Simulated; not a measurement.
# O6Cr2K2, r2SCAN: a self-consistent calculation at fixed positions

Program: an electronic-structure code (development build), plane waves with its own PAW datasets. The cell is a known structure type with other elements put in, then strained and with its atoms displaced. It was generated, and needn't be a real material.

## Input

Lengths are in Å, energies in eV and positions fractional. Keys for the starting density, mixing and convergence are left out.

```yaml
crystal:
  lattice:
    - [-0.357392, 5.546567, 0.000593]
    - [2.59604, 2.773679, 4.084166]
    - [2.59602, 2.772804, -4.083559]
  atoms:
    - { symbol: O, position: [0.916139, 0.304678, 0.258542] }
    - { symbol: O, position: [0.047705, 0.743196, 0.753146] }
    - { symbol: O, position: [0.491856, 0.206634, 0.746136] }
    - { symbol: O, position: [0.493987, 0.795142, 0.244665] }
    - { symbol: O, position: [0.419519, 0.293401, 0.271855] }
    - { symbol: O, position: [0.547558, 0.708581, 0.739906] }
    - { symbol: Cr, position: [0.458714, 0.480243, 0.523347] }
    - { symbol: K, position: [0.01335, 0.2427, 0.72225] }
    - { symbol: K, position: [0.001492, 0.744019, 0.231866] }
    - { symbol: Cr, position: [0.524186, 0.000682, 0.970819] }
kpoints:
  mp_grid: { grid: [5, 4, 4], shift: [0.5, 0.0, 0.0] }
magnetization:
  spin_polarized: true
  magnetic_field: -21.0
scf:
  occupations: { method: fermi_dirac, width: 0.0174 }
hamiltonian:
  pseudopotentials: { kind: paw }
  xc: r2scan
basis:
  ecutwfc: 500
```

## Result

- Free energy: -13262.3179 eV per cell, -1326.2318 eV per atom (its zero depends on the PAW datasets)
- Energy extrapolated to zero smearing: -13262.3175 eV per cell
- Valence electrons: 82
- k-points at the start of the run: 42
- Spin: collinear
- Total spin moment of the cell: about -2.0 μB

Electrons near each atom are the smooth valence density's integral over a sphere (radii in Å: O 0.95, Cr 1.40, K 1.40). The spheres may overlap, only waves up to 11 Å⁻¹ are summed, and the values aren't ionic charges. The spin moments are the program's own, from other spheres that don't overlap.

| Atom | Electrons | Spin moment, μB |
|---|---|---|
| O 1 | 5.52 | 0.42 |
| O 2 | 5.71 | 0.08 |
| O 3 | 5.70 | 0.04 |
| O 4 | 5.48 | 0.58 |
| O 5 | 5.70 | 0.07 |
| O 6 | 5.60 | 0.23 |
| Cr 7 | 14.55 | -1.18 |
| K 8 | 7.93 | 0.01 |
| K 9 | 7.93 | 0.00 |
| Cr 10 | 14.15 | -1.61 |

Long-wave Fourier components of the smooth valence density, as its integral over the cell times exp(-iG·r), in electrons:

| h k l | d, Å | Re | Im |
|---|---|---|---|
| 1 1 0 | 4.589 | -3.27 | 5.60 |
| 1 0 1 | 4.588 | 0.97 | 0.95 |
| 0 1 0 | 4.584 | -1.78 | -1.15 |
| 0 0 1 | 4.584 | -1.67 | 3.69 |
| 0 1 -1 | 4.084 | 18.6 | 1.67 |
| 1 0 0 | 4.051 | -18.7 | -2.07 |
| 1 1 1 | 3.799 | -17.8 | -0.38 |
| 1 1 -1 | 2.876 | -17.3 | -1.12 |
| 1 -1 1 | 2.876 | -19.4 | 0.96 |
| 1 2 0 | 2.782 | -18.2 | -0.64 |
| 1 0 2 | 2.781 | -17.3 | -3.02 |
| 2 1 1 | 2.773 | 19.1 | 3.32 |
| 0 1 1 | 2.769 | 18.5 | 5.17 |
| 1 2 -1 | 2.444 | 4.01 | 7.44 |

This state isn't known to be the ground state.
